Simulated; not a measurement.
# S2Mo, r2SCAN with spin-orbit coupling: a self-consistent calculation at fixed positions

Program: an electronic-structure code (development build), plane waves with its own PAW datasets. The cell is a known structure type with other elements put in, at an estimated volume. It was generated, and needn't be a real material.

## Input

Lengths are in Å, energies in eV and positions fractional. Keys for the starting density, mixing and convergence are left out.

```yaml
crystal:
  lattice:
    - [3.102452, 0.0, 0.0]
    - [-1.551226, 2.686806, 0.0]
    - [-1.551226, 0.895602, 6.091814]
  atoms:
    - { symbol: S, position: [0.7497, 0.2503, 0.249] }
    - { symbol: Mo, position: [0.3333, 0.6667, 0.0], spin: 2, spin_axis: [-0.2443, 0.14105, 0.95939] }
    - { symbol: S, position: [0.5833, 0.4167, 0.75] }
kpoints:
  mp_grid: { grid: [7, 7, 3], shift: [0.5, 0.5, 0.5] }
magnetization:
  noncollinear: true
  spin_orbit: true
scf:
  occupations: { method: cold, width: 0.05 }
hamiltonian:
  pseudopotentials: { kind: paw_fr }
  xc: r2scan
basis:
  ecutwfc: 500
```

## Result

- Free energy: -6775.6678 eV per cell, -2258.5559 eV per atom (its zero depends on the PAW datasets)
- Energy extrapolated to zero smearing: -6775.6678 eV per cell
- Valence electrons: 26
- k-points at the start of the run: 147
- Spin: spinor wavefunctions, with every site's spin moment under 0.01 μB

Electrons near each atom are the smooth valence density's integral over a sphere (radii in Å: S 1.32, Mo 1.40). The spheres may overlap, only waves up to 11 Å⁻¹ are summed, and the values aren't ionic charges.

| Atom | Electrons |
|---|---|
| S 1 | 5.62 |
| Mo 2 | 13.18 |
| S 3 | 5.61 |

Long-wave Fourier components of the smooth valence density, as its integral over the cell times exp(-iG·r), in electrons:

| h k l | d, Å | Re | Im |
|---|---|---|---|
| 0 0 1 | 6.092 | 11.9 | 0.00 |
| 0 0 2 | 3.046 | 2.52 | -0.03 |
| 0 1 0 | 2.658 | -5.19 | 2.69 |
| 1 0 0 | 2.658 | -5.19 | -2.69 |
| 1 -1 -1 | 2.658 | -5.19 | 2.68 |
| 0 1 1 | 2.578 | -4.21 | 3.89 |
| 1 0 -1 | 2.578 | -4.21 | -3.89 |
| 1 -1 0 | 2.578 | -4.21 | 3.89 |
| 0 1 -1 | 2.316 | -2.03 | 6.00 |
| 1 0 1 | 2.316 | -2.03 | -6.00 |
| 1 -1 -2 | 2.316 | -2.03 | 5.99 |
| 0 1 2 | 2.165 | -1.48 | 5.97 |
| 1 0 -2 | 2.165 | -1.48 | -5.97 |
| 1 -1 1 | 2.165 | -1.49 | 5.97 |

This state isn't known to be the ground state.
